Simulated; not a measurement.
# I2Na4As, PBE: a self-consistent calculation at fixed positions

Program: an electronic-structure code (development build), plane waves with its own PAW datasets. The cell is a known structure type with other elements put in, then strained and with its atoms displaced. It was generated, and needn't be a real material.

## Input

Lengths are in Å, energies in eV and positions fractional. Keys for the starting density, mixing and convergence are left out.

```yaml
crystal:
  lattice:
    - [-0.00777, 4.922904, 0.032349]
    - [4.828903, -0.00777, -0.029697]
    - [2.461427, 2.402166, -8.334535]
  atoms:
    - { symbol: I, position: [0.344957, 0.359764, 0.284611] }
    - { symbol: I, position: [0.653976, 0.630703, 0.708593] }
    - { symbol: Na, position: [0.158843, 0.165743, 0.69186] }
    - { symbol: Na, position: [0.844224, 0.852617, 0.304712] }
    - { symbol: Na, position: [0.491888, 0.987756, 0.997985] }
    - { symbol: Na, position: [0.984105, 0.524092, 0.997523] }
    - { symbol: As, position: [0.003051, 0.999544, 0.000608] }
kpoints:
  mp_grid: { grid: [4, 4, 2], shift: [0.5, 0.0, 0.0] }
magnetization:
  spin_polarized: false
scf:
  occupations: { method: cold, width: 0.056 }
  lower_state_search: "off"
hamiltonian:
  pseudopotentials: { kind: paw }
  xc: pbe
basis:
  ecutwfc: 420
```

## Result

- Free energy: -25830.7718 eV per cell, -3690.1103 eV per atom (its zero depends on the PAW datasets)
- Energy extrapolated to zero smearing: -25830.7709 eV per cell
- Valence electrons: 85
- k-points at the start of the run: 16
- Spin: not polarised

Electrons near each atom are the smooth valence density's integral over a sphere (radii in Å: I 1.40, Na 1.40, As 1.40). The spheres may overlap, only waves up to 11 Å⁻¹ are summed, and the values aren't ionic charges.

| Atom | Electrons |
|---|---|
| I 1 | 15.12 |
| I 2 | 15.12 |
| Na 3 | 8.30 |
| Na 4 | 8.31 |
| Na 5 | 8.55 |
| Na 6 | 8.61 |
| As 7 | 14.26 |

Long-wave Fourier components of the smooth valence density, as its integral over the cell times exp(-iG·r), in electrons:

| h k l | d, Å | Re | Im |
|---|---|---|---|
| 0 0 1 | 8.335 | 17.9 | -0.04 |
| 1 0 0 | 4.738 | 5.88 | 0.00 |
| 1 0 1 | 4.704 | 3.72 | -0.33 |
| 0 1 1 | 4.653 | 6.31 | 0.49 |
| 0 1 0 | 4.623 | 3.53 | 0.76 |
| 0 0 2 | 4.167 | -6.92 | -0.88 |
| 1 0 -1 | 3.709 | 19.9 | 0.03 |
| 0 1 2 | 3.667 | 19.8 | 3.64 |
| 1 0 2 | 3.661 | 18.6 | 0.88 |
| 0 1 -1 | 3.623 | 18.5 | 2.85 |
| 1 -1 0 | 3.452 | 33.8 | -1.73 |
| 1 1 1 | 3.442 | 33.7 | -0.50 |
| 1 -1 -1 | 3.210 | -15.1 | -1.35 |
| 1 1 0 | 3.182 | -13.5 | -0.50 |

This state isn't known to be the ground state.
